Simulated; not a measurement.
# NbF6Rb2, a composed functional: a self-consistent calculation at fixed positions

Program: an electronic-structure code (development build), plane waves with its own PAW datasets. The cell is strained, with displaced atoms. It was generated, and needn't be a real material.

## Input

Lengths are in Å, energies in eV and positions fractional. Keys for the starting density, mixing and convergence are left out.

```yaml
crystal:
  lattice:
    - [2.973107, 5.34565, -0.116631]
    - [-2.827963, 5.26185, -0.117612]
    - [0.000776, -0.106942, 4.750307]
  atoms:
    - { symbol: Nb, position: [0.9866, 0.023493, 0.026972] }
    - { symbol: F, position: [0.169068, 0.676452, 0.192661] }
    - { symbol: F, position: [0.165967, 0.165981, 0.210087] }
    - { symbol: F, position: [0.657938, 0.179456, 0.209551] }
    - { symbol: F, position: [0.837664, 0.334583, 0.80657] }
    - { symbol: F, position: [0.319195, 0.835252, 0.79165] }
    - { symbol: F, position: [0.858295, 0.848471, 0.794788] }
    - { symbol: Rb, position: [0.306723, 0.344474, 0.695539] }
    - { symbol: Rb, position: [0.680058, 0.665583, 0.315779] }
kpoints:
  mp_grid: { grid: [4, 4, 4], shift: [0.5, 0.5, 0.5] }
magnetization:
  spin_polarized: false
scf:
  occupations: { method: fermi_dirac }
  lower_state_search: "off"
hamiltonian:
  pseudopotentials: { kind: paw }
  xc: { exchange: r2scan, correlation: pbe }
basis:
  ecutwfc: 500
```

## Result

- Free energy: -15987.9949 eV per cell, -1776.4439 eV per atom (its zero depends on the PAW datasets)
- Energy extrapolated to zero smearing: -15987.9048 eV per cell
- Valence electrons: 73
- k-points at the start of the run: 32
- Spin: not polarised

Electrons near each atom are the smooth valence density's integral over a sphere (radii in Å: Nb 1.40, F 0.96, Rb 1.40). The spheres may overlap, only waves up to 11 Å⁻¹ are summed, and the values aren't ionic charges.

| Atom | Electrons |
|---|---|
| Nb 1 | 12.27 |
| F 2 | 6.80 |
| F 3 | 6.82 |
| F 4 | 6.80 |
| F 5 | 6.81 |
| F 6 | 6.76 |
| F 7 | 6.82 |
| Rb 8 | 7.48 |
| Rb 9 | 7.47 |

Long-wave Fourier components of the smooth valence density, as its integral over the cell times exp(-iG·r), in electrons:

| h k l | d, Å | Re | Im |
|---|---|---|---|
| 1 1 0 | 5.298 | 11.2 | -0.29 |
| 1 0 0 | 5.149 | 12.3 | -0.63 |
| 0 1 0 | 5.028 | 9.64 | -1.52 |
| 0 0 1 | 4.747 | 15.8 | -1.38 |
| 1 1 -1 | 3.616 | 11.6 | 0.46 |
| 1 0 -1 | 3.526 | 11.6 | -0.43 |
| 0 1 -1 | 3.491 | 12.8 | -0.26 |
| 1 1 1 | 3.460 | 13.2 | -0.39 |
| 1 0 1 | 3.455 | 10.8 | 0.81 |
| 0 1 1 | 3.414 | 7.82 | -2.27 |
| 2 1 0 | 3.055 | 4.52 | 0.78 |
| 1 2 0 | 2.980 | 4.16 | 1.01 |
| 1 -1 0 | 2.900 | 3.38 | 0.31 |
| 2 2 0 | 2.649 | -12.5 | 1.27 |

This state isn't known to be the ground state.
